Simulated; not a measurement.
# CoSiZn2S3, a composed functional: a self-consistent calculation at fixed positions

Program: an electronic-structure code (development build), plane waves with its own PAW datasets. The cell is a crystal's, with a point defect. It was generated, and needn't be a real material.

## Input

Lengths are in Å, energies in eV and positions fractional. Keys for the starting density, mixing and convergence are left out.

```yaml
crystal:
  lattice:
    - [-0.127111, 5.435433, -0.084234]
    - [5.550554, -0.127111, 0.122886]
    - [2.591319, 2.736692, -5.09667]
  atoms:
    - { symbol: Co, position: [0.003612, 0.99979, 0.000272] }
    - { symbol: Si, position: [0.504906, 0.505953, 0.996428] }
    - { symbol: Zn, position: [0.750043, 0.253509, 0.497934] }
    - { symbol: Zn, position: [0.249793, 0.744385, 0.499639] }
    - { symbol: S, position: [0.601053, 0.142026, 0.254391] }
    - { symbol: S, position: [0.85053, 0.849249, 0.75558] }
    - { symbol: S, position: [0.140681, 0.597467, 0.250172] }
kpoints:
  mp_grid: { grid: [4, 4, 4], shift: [0.5, 0.0, 0.5] }
magnetization:
  spin_polarized: false
scf:
  occupations: { method: fermi_dirac }
  lower_state_search: "off"
hamiltonian:
  pseudopotentials: { kind: paw }
  xc: { exchange: slater, correlation: lda }
basis:
  ecutwfc: 420
```

## Result

- Free energy: -14770.8470 eV per cell, -2110.1210 eV per atom (its zero depends on the PAW datasets)
- Energy extrapolated to zero smearing: -14770.7234 eV per cell
- Valence electrons: 63
- k-points at the start of the run: 32
- Spin: not polarised

Electrons near each atom are the smooth valence density's integral over a sphere (radii in Å: Co 1.39, Si 1.40, Zn 1.40, S 1.32). The spheres may overlap, only waves up to 11 Å⁻¹ are summed, and the values aren't ionic charges.

| Atom | Electrons |
|---|---|
| Co 1 | 16.18 |
| Si 2 | 3.53 |
| Zn 3 | 11.29 |
| Zn 4 | 11.30 |
| S 5 | 5.39 |
| S 6 | 5.48 |
| S 7 | 5.47 |

Long-wave Fourier components of the smooth valence density, as its integral over the cell times exp(-iG·r), in electrons:

| h k l | d, Å | Re | Im |
|---|---|---|---|
| 0 0 1 | 5.110 | -2.98 | -4.54 |
| 0 1 0 | 4.965 | 13.8 | 2.76 |
| 1 0 1 | 4.856 | 8.63 | 2.98 |
| 0 1 1 | 4.783 | 8.74 | 3.51 |
| 1 0 0 | 4.736 | 14.4 | 2.41 |
| 1 -1 0 | 3.969 | -6.48 | -0.19 |
| 1 1 1 | 3.793 | 0.56 | -1.26 |
| 1 -1 1 | 3.220 | 31.9 | 8.35 |
| 1 1 0 | 3.060 | 29.5 | 7.89 |
| 1 -1 -1 | 3.056 | 30.8 | -8.42 |
| 1 1 2 | 3.032 | 31.2 | -7.62 |
| 0 1 -1 | 2.962 | 14.7 | -1.69 |
| 1 0 2 | 2.926 | 10.2 | -1.95 |
| 1 0 -1 | 2.848 | 13.7 | -1.88 |

This state isn't known to be the ground state.
